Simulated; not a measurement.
# Pd3Ta, PBE: a self-consistent calculation at fixed positions

Program: an electronic-structure code (development build), plane waves with its own PAW datasets. The cell matches entry 1523443 of the Crystallography Open Database, at 1.030 times its volume per atom.

## Input

Lengths are in Å, energies in eV and positions fractional. Keys for the starting density, mixing and convergence are left out.

```yaml
crystal:
  lattice:
    - [0.0, 3.918464, 0.0]
    - [3.918464, 0.0, 0.0]
    - [1.959232, 1.959232, -4.028544]
  atoms:
    - { symbol: Pd, position: [0.75, 0.25, 0.5] }
    - { symbol: Pd, position: [0.25, 0.75, 0.5] }
    - { symbol: Ta, position: [0.0, 0.0, 0.0] }
    - { symbol: Pd, position: [0.5, 0.5, 0.0] }
kpoints:
  mp_grid: { grid: [5, 5, 5], shift: [0.0, 0.0, 0.0] }
magnetization:
  spin_polarized: false
scf:
  occupations: { method: fermi_dirac }
  lower_state_search: "off"
hamiltonian:
  pseudopotentials: { kind: paw }
  xc: pbe
basis:
  ecutwfc: 420
```

## Result

- Free energy: -30852.7691 eV per cell, -7713.1923 eV per atom (its zero depends on the PAW datasets)
- Energy extrapolated to zero smearing: -30852.7416 eV per cell
- Valence electrons: 67
- k-points at the start of the run: 18
- Spin: not polarised

Electrons near each atom are the smooth valence density's integral over a sphere (radii in Å: Pd 1.40, Ta 1.40). The spheres may overlap, only waves up to 11 Å⁻¹ are summed, and the values aren't ionic charges.

| Atom | Electrons |
|---|---|
| Pd 1 | 17.49 |
| Pd 2 | 17.49 |
| Ta 3 | 11.07 |
| Pd 4 | 17.51 |

Long-wave Fourier components of the smooth valence density, as its integral over the cell times exp(-iG·r), in electrons:

| h k l | d, Å | Re | Im |
|---|---|---|---|
| 0 0 1 | 4.029 | -5.44 | 0.00 |
| 0 1 0 | 3.524 | -5.36 | 0.00 |
| 0 1 1 | 3.524 | -5.36 | 0.00 |
| 1 0 0 | 3.524 | -5.36 | 0.00 |
| 1 0 1 | 3.524 | -5.36 | 0.00 |
| 1 1 1 | 2.771 | -5.01 | 0.00 |
| 1 -1 0 | 2.771 | -5.01 | 0.00 |
| 1 1 0 | 2.283 | 30.8 | 0.00 |
| 1 1 2 | 2.283 | 30.8 | 0.00 |
| 1 -1 1 | 2.283 | 30.8 | 0.00 |
| 1 -1 -1 | 2.283 | 30.8 | 0.00 |
| 0 1 2 | 2.215 | -4.38 | 0.00 |
| 0 1 -1 | 2.215 | -4.38 | 0.00 |
| 1 0 2 | 2.215 | -4.38 | 0.00 |

This state isn't known to be the ground state.
